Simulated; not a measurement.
# Mn2P2, r2SCAN: a self-consistent calculation at fixed positions

Program: an electronic-structure code (development build), plane waves with its own PAW datasets. The cell is a crystal's, with a point defect. It was generated, and needn't be a real material.

## Input

Lengths are in Å, energies in eV and positions fractional. Keys for the starting density, mixing and convergence are left out.

```yaml
crystal:
  lattice:
    - [3.768387, -0.01559, 0.050234]
    - [-1.897694, 3.407755, -0.042945]
    - [0.069872, -0.028635, 5.303882]
  atoms:
    - { symbol: Mn, position: [0.001894, 0.989461, 0.004346] }
    - { symbol: P, position: [0.998887, 0.996751, 0.499207] }
    - { symbol: P, position: [0.32399, 0.655294, 0.25095] }
    - { symbol: Mn, position: [0.658559, 0.320594, 0.746677] }
kpoints:
  mp_grid: { grid: [6, 5, 4], shift: [0.5, 0.5, 0.0] }
magnetization:
  spin_polarized: false
scf:
  occupations: { method: fermi_dirac }
  lower_state_search: "off"
hamiltonian:
  pseudopotentials: { kind: paw }
  xc: r2scan
basis:
  ecutwfc: 500
```

## Result

- Free energy: -9321.9640 eV per cell, -2330.4910 eV per atom (its zero depends on the PAW datasets)
- Energy extrapolated to zero smearing: -9321.8325 eV per cell
- Valence electrons: 40
- k-points at the start of the run: 60
- Spin: not polarised

Electrons near each atom are the smooth valence density's integral over a sphere (radii in Å: Mn 1.40, P 1.39). The spheres may overlap, only waves up to 11 Å⁻¹ are summed, and the values aren't ionic charges.

| Atom | Electrons |
|---|---|
| Mn 1 | 14.42 |
| P 2 | 4.50 |
| P 3 | 4.34 |
| Mn 4 | 14.27 |

Long-wave Fourier components of the smooth valence density, as the integral over the cell of the density times exp(-iG·r), in electrons:

| h k l | d, Å | Re | Im |
|---|---|---|---|
| 0 0 1 | 5.302 | 9.30 | 9.21 |
| 0 1 0 | 3.400 | 7.31 | -7.48 |
| 1 -1 0 | 3.306 | 6.24 | -8.41 |
| 1 0 0 | 3.284 | 6.11 | 7.21 |
| 0 1 -1 | 2.876 | -1.78 | 4.54 |
| 0 1 1 | 2.848 | 18.9 | -2.86 |
| 1 -1 1 | 2.842 | 18.4 | -5.37 |
| 1 0 1 | 2.815 | -1.03 | -5.33 |
| 1 -1 -1 | 2.771 | -1.05 | 4.14 |
| 1 0 -1 | 2.770 | 18.0 | 4.68 |
| 0 0 2 | 2.651 | 0.05 | -0.95 |
| 0 1 -2 | 2.101 | 12.1 | 7.58 |
| 1 -1 2 | 2.098 | 12.2 | 5.47 |
| 1 0 2 | 2.081 | 12.8 | -6.55 |

This state isn't known to be the ground state. Spin polarisation was switched off, and a magnetic state may lie much lower.
